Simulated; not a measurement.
# S3, r2SCAN: a self-consistent calculation at fixed positions

Program: an electronic-structure code (development build), plane waves with its own PAW datasets. The cell is a known structure type with other elements put in, at an estimated volume. It was generated, and needn't be a real material.

## Input

Lengths are in Å, energies in eV and positions fractional. Keys for the starting density, mixing and convergence are left out.

```yaml
crystal:
  lattice:
    - [3.967025, 0.0, 0.0]
    - [-1.983512, 3.435545, 0.0]
    - [0.0, 0.0, 4.511337]
  atoms:
    - { symbol: S, position: [0.218, 0.0, 0.3333] }
    - { symbol: S, position: [0.0, 0.218, 0.66663] }
    - { symbol: S, position: [0.782, 0.782, 0.99997] }
kpoints:
  mp_grid: { grid: [5, 5, 4], shift: [0.0, 0.0, 0.0] }
magnetization:
  spin_polarized: false
scf:
  occupations: { method: fermi_dirac }
  lower_state_search: "off"
hamiltonian:
  pseudopotentials: { kind: paw }
  xc: r2scan
basis:
  ecutwfc: 500
```

## Result

- Free energy: -2717.0523 eV per cell, -905.6841 eV per atom (its zero depends on the PAW datasets)
- Energy extrapolated to zero smearing: -2717.0523 eV per cell
- Valence electrons: 18
- k-points at the start of the run: 17
- Spin: not polarised

Electrons near each atom are the smooth valence density's integral over a sphere (radii in Å: S 1.32). The spheres may overlap, only waves up to 11 Å⁻¹ are summed, and the values aren't ionic charges.

| Atom | Electrons |
|---|---|
| S 1 | 5.40 |
| S 2 | 5.40 |
| S 3 | 5.40 |

Long-wave Fourier components of the smooth valence density, as its integral over the cell times exp(-iG·r), in electrons:

| h k l | d, Å | Re | Im |
|---|---|---|---|
| 1 0 0 | 3.436 | 4.25 | 0.00 |
| 0 1 0 | 3.436 | 4.25 | 0.00 |
| 1 -1 0 | 3.436 | 4.25 | 0.00 |
| 0 1 1 | 2.733 | 0.90 | 1.56 |
| 0 1 -1 | 2.733 | -2.66 | 4.62 |
| 1 0 1 | 2.733 | -2.67 | 4.62 |
| 1 0 -1 | 2.733 | 0.90 | 1.56 |
| 1 -1 1 | 2.733 | -1.80 | 0.00 |
| 1 -1 -1 | 2.733 | 5.33 | 0.00 |
| 2 -1 0 | 1.984 | -0.44 | 1.00 |
| 1 1 0 | 1.984 | -0.44 | -1.00 |
| 1 -2 0 | 1.984 | -0.44 | -1.00 |
| 0 1 2 | 1.886 | -0.82 | 1.42 |
| 0 1 -2 | 1.886 | 0.38 | 0.66 |

This state isn't known to be the ground state.
